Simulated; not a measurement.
# OsNaLi2, a composed functional: a self-consistent calculation at fixed positions

Program: an electronic-structure code (development build), plane waves with its own PAW datasets. The cell is a known structure type with other elements put in, at an estimated volume. It was generated, and needn't be a real material.

## Input

Lengths are in Å, energies in eV and positions fractional. Keys for the starting density, mixing and convergence are left out.

```yaml
crystal:
  lattice:
    - [1.87408284, 3.24600435, 0.0]
    - [-1.87408284, 3.24600435, 0.0]
    - [0.0, 0.0, 4.72371613]
  atoms:
    - { symbol: Os, position: [0.0, 0.0, 0.0] }
    - { symbol: Na, position: [0.0, 0.0, 0.5] }
    - { symbol: Li, position: [0.3333, 0.3334, 0.0] }
    - { symbol: Li, position: [0.6666, 0.6667, 0.0] }
kpoints:
  mp_grid: { grid: [6, 6, 4], shift: [0.0, 0.0, 0.5] }
magnetization:
  spin_polarized: false
scf:
  occupations: { method: fermi_dirac, width: 0.0773 }
  lower_state_search: "off"
hamiltonian:
  pseudopotentials: { kind: paw }
  xc: { exchange: { pbe: 0.36, rpw86: 0.64 }, correlation: pbe }
basis:
  ecutwfc: 420
```

## Result

- Free energy: -13329.1175 eV per cell, -3332.2794 eV per atom (its zero depends on the PAW datasets)
- Energy extrapolated to zero smearing: -13329.0566 eV per cell
- Valence electrons: 31
- k-points at the start of the run: 26
- Spin: not polarised

Electrons near each atom are the smooth valence density's integral over a sphere (radii in Å: Os 1.40, Na 1.40, Li 1.40). The spheres may overlap, only waves up to 11 Å⁻¹ are summed, and the values aren't ionic charges.

| Atom | Electrons |
|---|---|
| Os 1 | 15.19 |
| Na 2 | 8.82 |
| Li 3 | 4.46 |
| Li 4 | 4.46 |

Long-wave Fourier components of the smooth valence density, as its integral over the cell times exp(-iG·r), in electrons:

| h k l | d, Å | Re | Im |
|---|---|---|---|
| 0 0 1 | 4.724 | 9.86 | 0.00 |
| 0 1 0 | 3.246 | 14.8 | 0.00 |
| 1 0 0 | 3.246 | 14.8 | 0.00 |
| 1 1 0 | 3.246 | 14.8 | 0.00 |
| 0 0 2 | 2.362 | 16.0 | 0.00 |
| 0 1 2 | 1.910 | 8.36 | 0.00 |
| 0 1 -2 | 1.910 | 8.36 | 0.00 |
| 1 0 2 | 1.910 | 8.36 | 0.00 |
| 1 0 -2 | 1.910 | 8.36 | 0.00 |
| 1 1 2 | 1.910 | 8.36 | 0.00 |
| 1 1 -2 | 1.910 | 8.36 | 0.00 |
| 1 -1 0 | 1.874 | 12.4 | 0.00 |
| 1 2 0 | 1.874 | 12.4 | 0.00 |
| 2 1 0 | 1.874 | 12.4 | 0.00 |

This state isn't known to be the ground state.
